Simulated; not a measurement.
# Bi2Cl6, PBE: a self-consistent calculation at fixed positions

Program: an electronic-structure code (development build), plane waves with its own PAW datasets. The cell is a slab in vacuum. It was generated, and needn't be a real material.

## Input

Lengths are in Å, energies in eV and positions fractional. Keys for the starting density, mixing and convergence are left out.

```yaml
crystal:
  lattice:
    - [6.936585, 0.0, 0.0]
    - [-0.231255, 4.966338, 0.0]
    - [0.0, 0.0, 18.234722]
  atoms:
    - { symbol: Bi, position: [0.872854, 0.008041, 0.043587] }
    - { symbol: Bi, position: [0.399643, 0.997412, 0.223122] }
    - { symbol: Cl, position: [0.146942, 0.503006, 0.140903] }
    - { symbol: Cl, position: [0.653548, 0.51775, 0.318888] }
    - { symbol: Cl, position: [0.641255, 0.503278, 0.137471] }
    - { symbol: Cl, position: [0.15527, 0.493179, 0.318974] }
    - { symbol: Cl, position: [0.387059, 0.007316, 0.048121] }
    - { symbol: Cl, position: [0.898709, 0.002805, 0.225972] }
kpoints:
  mp_grid: { grid: [3, 4, 1], shift: [0.5, 0.0, 0.0] }
magnetization:
  spin_polarized: false
scf:
  occupations: { method: fermi_dirac }
  lower_state_search: "off"
hamiltonian:
  pseudopotentials: { kind: paw }
  xc: pbe
basis:
  ecutwfc: 420
```

## Result

- Free energy: -31269.1800 eV per cell, -3908.6475 eV per atom (its zero depends on the PAW datasets)
- Energy extrapolated to zero smearing: -31269.0333 eV per cell
- Valence electrons: 72
- k-points at the start of the run: 7
- Spin: not polarised

Electrons near each atom are the smooth valence density's integral over a sphere (radii in Å: Bi 1.40, Cl 1.28). The spheres may overlap, only waves up to 11 Å⁻¹ are summed, and the values aren't ionic charges.

| Atom | Electrons |
|---|---|
| Bi 1 | 12.36 |
| Bi 2 | 12.22 |
| Cl 3 | 6.03 |
| Cl 4 | 5.96 |
| Cl 5 | 6.03 |
| Cl 6 | 5.96 |
| Cl 7 | 6.05 |
| Cl 8 | 5.98 |

Long-wave Fourier components of the smooth valence density, as its integral over the cell times exp(-iG·r), in electrons:

| h k l | d, Å | Re | Im |
|---|---|---|---|
| 0 0 1 | 18.235 | 27.0 | -50.4 |
| 0 0 2 | 9.117 | -12.7 | -20.2 |
| 1 0 0 | 6.929 | -1.41 | 1.01 |
| 1 0 1 | 6.477 | 0.17 | 8.07 |
| 1 0 -1 | 6.477 | 5.22 | -0.11 |
| 0 0 3 | 6.078 | 4.55 | -0.66 |
| 1 0 2 | 5.517 | 8.54 | 7.44 |
| 1 0 -2 | 5.517 | 6.61 | 7.33 |
| 0 1 0 | 4.966 | 11.1 | -0.12 |
| 0 1 1 | 4.792 | 16.2 | -3.26 |
| 0 1 -1 | 4.792 | 15.5 | 1.72 |
| 1 0 3 | 4.569 | 10.6 | -0.91 |
| 1 0 -3 | 4.569 | -1.01 | 10.7 |
| 0 0 4 | 4.559 | 7.86 | -11.5 |

This state isn't known to be the ground state.
